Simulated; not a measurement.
# O8Co2Au2, r2SCAN: a self-consistent calculation at fixed positions

Program: an electronic-structure code (development build), plane waves with its own PAW datasets. The cell is a known structure type with other elements put in, at an estimated volume. It was generated, and needn't be a real material.

## Input

Lengths are in Å, energies in eV and positions fractional. Keys for the starting density, mixing and convergence are left out.

```yaml
crystal:
  lattice:
    - [4.7395393, 2.88839982, 0.0]
    - [4.7395393, -2.88839982, 0.0]
    - [0.16240018, 0.0, -4.67380278]
  atoms:
    - { symbol: O, position: [0.1249, 0.1249, 0.218] }
    - { symbol: O, position: [0.8751, 0.8751, 0.782] }
    - { symbol: Co, position: [0.253, 0.253, 0.495] }
    - { symbol: Co, position: [0.747, 0.747, 0.505] }
    - { symbol: O, position: [0.3786, 0.918, 0.7067] }
    - { symbol: O, position: [0.082, 0.6214, 0.2933] }
    - { symbol: O, position: [0.6214, 0.082, 0.2933] }
    - { symbol: O, position: [0.918, 0.3786, 0.7067] }
    - { symbol: O, position: [0.4104, 0.4104, 0.755] }
    - { symbol: O, position: [0.5896, 0.5896, 0.245] }
    - { symbol: Au, position: [0.7737, 0.2263, 0.0] }
    - { symbol: Au, position: [0.2263, 0.7737, 0.0] }
kpoints:
  mp_grid: { grid: [4, 4, 4], shift: [0.0, 0.0, 0.0] }
magnetization:
  spin_polarized: false
scf:
  occupations: { method: fermi_dirac }
  lower_state_search: "off"
hamiltonian:
  pseudopotentials: { kind: paw }
  xc: r2scan
basis:
  ecutwfc: 500
```

## Result

- Free energy: -41119.9819 eV per cell, -3426.6652 eV per atom (its zero depends on the PAW datasets)
- Energy extrapolated to zero smearing: -41119.8405 eV per cell
- Valence electrons: 120
- k-points at the start of the run: 24
- Spin: not polarised

Electrons near each atom are the smooth valence density's integral over a sphere (radii in Å: O 0.95, Co 1.39, Au 1.40). The spheres may overlap, only waves up to 11 Å⁻¹ are summed, and the values aren't ionic charges.

| Atom | Electrons |
|---|---|
| O 1 | 5.67 |
| O 2 | 5.67 |
| Co 3 | 17.45 |
| Co 4 | 17.45 |
| O 5 | 5.67 |
| O 6 | 5.67 |
| O 7 | 5.67 |
| O 8 | 5.67 |
| O 9 | 5.54 |
| O 10 | 5.54 |
| Au 11 | 18.35 |
| Au 12 | 18.35 |

Long-wave Fourier components of the smooth valence density, as its integral over the cell times exp(-iG·r), in electrons:

| h k l | d, Å | Re | Im |
|---|---|---|---|
| 0 1 0 | 4.932 | 4.10 | 0.00 |
| 1 0 0 | 4.932 | 4.10 | 0.00 |
| 1 1 0 | 4.737 | -0.58 | 0.00 |
| 0 0 1 | 4.674 | -2.33 | 0.00 |
| 0 1 1 | 3.424 | 4.48 | 0.00 |
| 1 0 1 | 3.424 | 4.48 | 0.00 |
| 1 1 1 | 3.386 | 52.3 | 0.00 |
| 0 1 -1 | 3.362 | 5.45 | 0.00 |
| 1 0 -1 | 3.362 | 5.45 | 0.00 |
| 1 1 -1 | 3.271 | 51.8 | 0.00 |
| 1 -1 0 | 2.888 | 3.67 | 0.00 |
| 1 2 0 | 2.771 | -2.38 | 0.00 |
| 2 1 0 | 2.771 | -2.38 | 0.00 |
| 0 2 0 | 2.466 | -32.7 | 0.00 |

This state isn't known to be the ground state.
